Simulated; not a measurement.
# Zr2Ir, PBE: a self-consistent calculation at fixed positions

Program: an electronic-structure code (development build), plane waves with its own PAW datasets. The cell is a known structure type with other elements put in, at an estimated volume. It was generated, and needn't be a real material.

## Input

Lengths are in Å, energies in eV and positions fractional. Keys for the starting density, mixing and convergence are left out.

```yaml
crystal:
  lattice:
    - [0.0, 3.154746, 0.0]
    - [3.154746, 0.0, 0.0]
    - [1.577373, 1.577373, -5.543946]
  atoms:
    - { symbol: Zr, position: [0.34, 0.34, 0.32] }
    - { symbol: Zr, position: [0.66, 0.66, 0.68] }
    - { symbol: Ir, position: [0.0, 0.0, 0.0] }
kpoints:
  mp_grid: { grid: [6, 6, 3], shift: [0.5, 0.5, 0.0] }
magnetization:
  spin_polarized: false
scf:
  occupations: { method: fermi_dirac }
  lower_state_search: "off"
hamiltonian:
  pseudopotentials: { kind: paw }
  xc: pbe
basis:
  ecutwfc: 420
```

## Result

- Free energy: -20304.5781 eV per cell, -6768.1927 eV per atom (its zero depends on the PAW datasets)
- Energy extrapolated to zero smearing: -20304.5489 eV per cell
- Valence electrons: 41
- k-points at the start of the run: 33
- Spin: not polarised

Electrons near each atom are the smooth valence density's integral over a sphere (radii in Å: Zr 1.40, Ir 1.40). The spheres may overlap, only waves up to 11 Å⁻¹ are summed, and the values aren't ionic charges.

| Atom | Electrons |
|---|---|
| Zr 1 | 10.26 |
| Zr 2 | 10.26 |
| Ir 3 | 16.01 |

Long-wave Fourier components of the smooth valence density, as the integral over the cell of the density times exp(-iG·r), in electrons:

| h k l | d, Å | Re | Im |
|---|---|---|---|
| 0 0 1 | 5.544 | 6.26 | 0.00 |
| 0 1 0 | 3.034 | 3.62 | 0.00 |
| 0 1 1 | 3.034 | 3.62 | 0.00 |
| 1 0 0 | 3.034 | 3.62 | 0.00 |
| 1 0 1 | 3.034 | 3.62 | 0.00 |
| 0 0 2 | 2.772 | 2.34 | 0.00 |
| 0 1 2 | 2.400 | 16.2 | 0.00 |
| 0 1 -1 | 2.400 | 16.2 | 0.00 |
| 1 0 2 | 2.400 | 16.2 | 0.00 |
| 1 0 -1 | 2.400 | 16.2 | 0.00 |
| 1 1 1 | 2.231 | 14.4 | 0.00 |
| 1 -1 0 | 2.231 | 14.5 | 0.00 |
| 1 1 0 | 2.070 | 3.20 | 0.00 |
| 1 1 2 | 2.070 | 3.20 | 0.00 |

This state isn't known to be the ground state.
